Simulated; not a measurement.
# Re4Sb2, PBE: a self-consistent calculation at fixed positions

Program: an electronic-structure code (development build), plane waves with its own PAW datasets. The cell is a known structure type with other elements put in, at an estimated volume. It was generated, and needn't be a real material.

## Input

Lengths are in Å, energies in eV and positions fractional. Keys for the starting density, mixing and convergence are left out.

```yaml
crystal:
  lattice:
    - [0.0, 4.26447469, 0.0]
    - [4.26447469, 0.0, 0.0]
    - [2.13223734, 2.13223734, -7.21552341]
  atoms:
    - { symbol: Re, position: [0.5, 0.0, 0.0] }
    - { symbol: Re, position: [0.0, 0.5, 0.0] }
    - { symbol: Re, position: [0.325, 0.325, 0.35] }
    - { symbol: Re, position: [0.675, 0.675, 0.65] }
    - { symbol: Sb, position: [0.136, 0.136, 0.728] }
    - { symbol: Sb, position: [0.864, 0.864, 0.272] }
kpoints:
  mp_grid: { grid: [5, 5, 3], shift: [0.0, 0.0, 0.0] }
magnetization:
  spin_polarized: false
scf:
  occupations: { method: fermi_dirac }
  lower_state_search: "off"
hamiltonian:
  pseudopotentials: { kind: paw }
  xc: pbe
basis:
  ecutwfc: 420
```

## Result

- Free energy: -56432.6637 eV per cell, -9405.4440 eV per atom (its zero depends on the PAW datasets)
- Energy extrapolated to zero smearing: -56432.5110 eV per cell
- Valence electrons: 90
- k-points at the start of the run: 24
- Spin: not polarised

Electrons near each atom are the smooth valence density's integral over a sphere (radii in Å: Re 1.40, Sb 1.40). The spheres may overlap, only waves up to 11 Å⁻¹ are summed, and the values aren't ionic charges.

| Atom | Electrons |
|---|---|
| Re 1 | 13.28 |
| Re 2 | 13.28 |
| Re 3 | 13.18 |
| Re 4 | 13.18 |
| Sb 5 | 13.16 |
| Sb 6 | 13.16 |

Long-wave Fourier components of the smooth valence density, as its integral over the cell times exp(-iG·r), in electrons:

| h k l | d, Å | Re | Im |
|---|---|---|---|
| 0 0 1 | 7.215 | 7.32 | 0.00 |
| 0 1 0 | 4.090 | 4.64 | 0.00 |
| 0 1 1 | 4.090 | 4.64 | 0.00 |
| 1 0 0 | 4.090 | 4.64 | 0.00 |
| 1 0 1 | 4.090 | 4.64 | 0.00 |
| 0 0 2 | 3.608 | -5.97 | 0.00 |
| 0 1 2 | 3.191 | 1.64 | 0.00 |
| 0 1 -1 | 3.191 | 1.64 | 0.00 |
| 1 0 2 | 3.191 | 1.64 | 0.00 |
| 1 0 -1 | 3.191 | 1.64 | 0.00 |
| 1 1 1 | 3.015 | 17.8 | 0.00 |
| 1 -1 0 | 3.015 | 17.8 | 0.00 |
| 1 1 0 | 2.782 | -26.0 | 0.00 |
| 1 1 2 | 2.782 | -26.0 | 0.00 |

This state isn't known to be the ground state.
